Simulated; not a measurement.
# Pb4Mg4Ba2, PBE: a self-consistent calculation at fixed positions

Program: an electronic-structure code (development build), plane waves with its own PAW datasets. The cell is disordered. It was generated, and needn't be a real material.

## Input

Lengths are in Å, energies in eV and positions fractional. Keys for the starting density, mixing and convergence are left out.

```yaml
crystal:
  lattice:
    - [6.814789, -0.559137, 0.219819]
    - [0.586839, 6.138498, 1.613743]
    - [-0.109542, -1.178957, 7.44583]
  atoms:
    - { symbol: Pb, position: [0.83726, 0.584187, 0.166167] }
    - { symbol: Pb, position: [0.728479, 0.065218, 0.108978] }
    - { symbol: Mg, position: [0.36583, 0.253216, 0.2563] }
    - { symbol: Mg, position: [0.115089, 0.028874, 0.932341] }
    - { symbol: Mg, position: [0.856865, 0.395649, 0.813312] }
    - { symbol: Mg, position: [0.493799, 0.828326, 0.398842] }
    - { symbol: Ba, position: [0.376525, 0.40227, 0.682956] }
    - { symbol: Ba, position: [0.001156, 0.994147, 0.493785] }
    - { symbol: Pb, position: [0.36734, 0.670573, 0.062425] }
    - { symbol: Pb, position: [0.595213, 0.907592, 0.767559] }
kpoints:
  mp_grid: { grid: [3, 3, 3], shift: [0.0, 0.0, 0.0] }
magnetization:
  spin_polarized: false
scf:
  occupations: { method: cold, width: 0.0579 }
  lower_state_search: "off"
hamiltonian:
  pseudopotentials: { kind: paw }
  xc: pbe
basis:
  ecutwfc: 420
```

## Result

- Free energy: -67219.1567 eV per cell, -6721.9157 eV per atom (its zero depends on the PAW datasets)
- Energy extrapolated to zero smearing: -67219.1569 eV per cell
- Valence electrons: 116
- k-points at the start of the run: 14
- Spin: not polarised

Electrons near each atom are the smooth valence density's integral over a sphere (radii in Å: Pb 1.40, Mg 1.40, Ba 1.40). The spheres may overlap, only waves up to 11 Å⁻¹ are summed, and the values aren't ionic charges.

| Atom | Electrons |
|---|---|
| Pb 1 | 11.98 |
| Pb 2 | 12.15 |
| Mg 3 | 8.88 |
| Mg 4 | 8.87 |
| Mg 5 | 8.83 |
| Mg 6 | 8.92 |
| Ba 7 | 7.40 |
| Ba 8 | 7.38 |
| Pb 9 | 12.10 |
| Pb 10 | 12.10 |

Long-wave Fourier components of the smooth valence density, as its integral over the cell times exp(-iG·r), in electrons:

| h k l | d, Å | Re | Im |
|---|---|---|---|
| 0 0 1 | 7.500 | 21.6 | -6.36 |
| 1 0 0 | 6.837 | -14.0 | 8.74 |
| 0 1 0 | 6.342 | 12.1 | 6.00 |
| 1 0 1 | 5.125 | 3.81 | 9.77 |
| 0 1 1 | 5.094 | 1.21 | 3.98 |
| 1 0 -1 | 4.983 | 5.07 | 2.36 |
| 1 1 0 | 4.693 | -4.43 | -7.86 |
| 0 1 -1 | 4.626 | -7.33 | -2.00 |
| 1 -1 0 | 4.608 | -0.03 | 14.3 |
| 1 1 1 | 4.153 | 14.7 | 0.24 |
| 1 -1 -1 | 4.020 | -1.38 | 3.57 |
| 1 -1 1 | 3.838 | -14.5 | -1.75 |
| 1 1 -1 | 3.824 | -0.06 | -5.48 |
| 0 0 2 | 3.750 | -9.36 | -5.11 |

This state isn't known to be the ground state.
